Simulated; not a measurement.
# Br2, PBE: a self-consistent calculation at fixed positions

Program: an electronic-structure code (development build), plane waves with its own PAW datasets. The system is an isolated atom, molecule or cluster in a periodic box.

## Input

Lengths are in Å, energies in eV and positions fractional. Keys for the starting density, mixing and convergence are left out.

```yaml
crystal:
  lattice:
    - [6.171078, 0.0, 0.0]
    - [0.0, 7.502912, 0.0]
    - [0.0, 0.0, 10.989245]
  atoms:
    - { symbol: Br, position: [0.828108, 0.684839, 0.795638] }
    - { symbol: Br, position: [0.95259, 0.749953, 0.53372] }
kpoints:
  mp_grid: { grid: [1, 1, 1], shift: [0.0, 0.0, 0.0] }
magnetization:
  spin_polarized: false
scf:
  occupations: { method: fermi_dirac }
  lower_state_search: "off"
hamiltonian:
  pseudopotentials: { kind: paw }
  xc: pbe
basis:
  ecutwfc: 420
```

## Result

- Free energy: -5564.6704 eV per cell, -2782.3352 eV per atom (its zero depends on the PAW datasets)
- Energy extrapolated to zero smearing: -5564.5790 eV per cell
- Valence electrons: 14
- k-points at the start of the run: 1
- Spin: not polarised

Electrons near each atom are the smooth valence density's integral over a sphere (radii in Å: Br 1.40). The spheres may overlap, only waves up to 11 Å⁻¹ are summed, and the values aren't ionic charges.

| Atom | Electrons |
|---|---|
| Br 1 | 5.72 |
| Br 2 | 5.72 |

Long-wave Fourier components of the smooth valence density, as its integral over the cell times exp(-iG·r), in electrons:

| h k l | d, Å | Re | Im |
|---|---|---|---|
| 0 0 1 | 10.989 | -4.58 | 7.70 |
| 0 1 0 | 7.503 | -2.39 | 11.5 |
| 0 1 1 | 6.196 | -6.74 | -6.16 |
| 0 1 -1 | 6.196 | 5.57 | -1.91 |
| 1 0 0 | 6.171 | 7.96 | 6.56 |
| 0 0 2 | 5.495 | 0.34 | 0.63 |
| 1 0 1 | 5.381 | -8.87 | 3.19 |
| 1 0 -1 | 5.381 | 0.57 | -3.70 |
| 1 1 0 | 4.766 | -6.19 | 4.98 |
| 1 -1 0 | 4.766 | 4.36 | -8.29 |
| 0 1 2 | 4.433 | 1.20 | -0.36 |
| 0 1 -2 | 4.433 | 1.90 | 1.61 |
| 1 1 1 | 4.372 | -1.21 | -8.56 |
| 1 1 -1 | 4.372 | 1.36 | 0.51 |

This state isn't known to be the ground state.
